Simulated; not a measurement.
# Au4I4, a composed functional: a self-consistent calculation at fixed positions

Program: an electronic-structure code (development build), plane waves with its own PAW datasets. The cell is strained, with displaced atoms. It was generated, and needn't be a real material.

## Input

Lengths are in Å, energies in eV and positions fractional. Keys for the starting density, mixing and convergence are left out.

```yaml
crystal:
  lattice:
    - [4.362353, 0.004771, -0.004997]
    - [0.004771, 4.317684, -0.131804]
    - [-0.015772, -0.416016, 13.236663]
  atoms:
    - { symbol: Au, position: [0.025802, 0.007131, 0.001298] }
    - { symbol: Au, position: [0.514043, 0.004788, 0.500638] }
    - { symbol: Au, position: [0.520665, 0.502993, 0.996266] }
    - { symbol: Au, position: [0.035751, 0.503669, 0.509675] }
    - { symbol: I, position: [0.210689, 0.2954, 0.149797] }
    - { symbol: I, position: [0.283695, 0.233944, 0.640165] }
    - { symbol: I, position: [0.729317, 0.758547, 0.336679] }
    - { symbol: I, position: [0.79018, 0.758311, 0.858737] }
kpoints:
  mp_grid: { grid: [3, 3, 1], shift: [0, 0, 0] }
magnetization:
  spin_polarized: false
scf:
  occupations: { method: fermi_dirac }
hamiltonian:
  pseudopotentials: { kind: paw }
  xc: { exchange: pbesol, correlation: pbesol, exx: { coeff: 0.338 } }
basis:
  ecutwfc: 420
```

## Result

The hybrid ran on the mesh above. Its free energy and density were then corrected to a 4×4×2 mesh, by adding the change that a PBEsol run showed between the two meshes.

- Free energy: -82113.6375 eV per cell, -10264.2047 eV per atom (its zero depends on the PAW datasets)
- Valence electrons: 144
- k-points at the start of the run: 5
- Spin: not polarised

Electrons near each atom are the smooth valence density's integral over a sphere (radii in Å: Au 1.40, I 1.40). The spheres may overlap, only waves up to 11 Å⁻¹ are summed, and the values aren't ionic charges.

| Atom | Electrons |
|---|---|
| Au 1 | 18.20 |
| Au 2 | 18.16 |
| Au 3 | 17.90 |
| Au 4 | 17.89 |
| I 5 | 15.25 |
| I 6 | 15.47 |
| I 7 | 15.12 |
| I 8 | 15.35 |

Long-wave Fourier components of the smooth valence density, as its integral over the cell times exp(-iG·r), in electrons:

| h k l | d, Å | Re | Im |
|---|---|---|---|
| 0 0 1 | 13.218 | 1.11 | -0.47 |
| 0 0 2 | 6.609 | 50.6 | -2.67 |
| 0 0 3 | 4.406 | 0.76 | 11.0 |
| 1 0 0 | 4.362 | 1.60 | -2.31 |
| 0 1 0 | 4.311 | -0.98 | 0.05 |
| 0 1 -1 | 4.176 | -3.75 | -0.44 |
| 1 0 -1 | 4.145 | 5.62 | 3.70 |
| 1 0 1 | 4.140 | 7.56 | 3.04 |
| 0 1 1 | 4.026 | -1.98 | 4.40 |
| 0 1 -2 | 3.718 | 44.8 | -6.49 |
| 1 0 -2 | 3.644 | 43.0 | -3.13 |
| 1 0 2 | 3.637 | -44.4 | -5.44 |
| 0 1 2 | 3.513 | -42.2 | 1.18 |
| 0 0 4 | 3.304 | 14.9 | -5.46 |

This state isn't known to be the ground state.
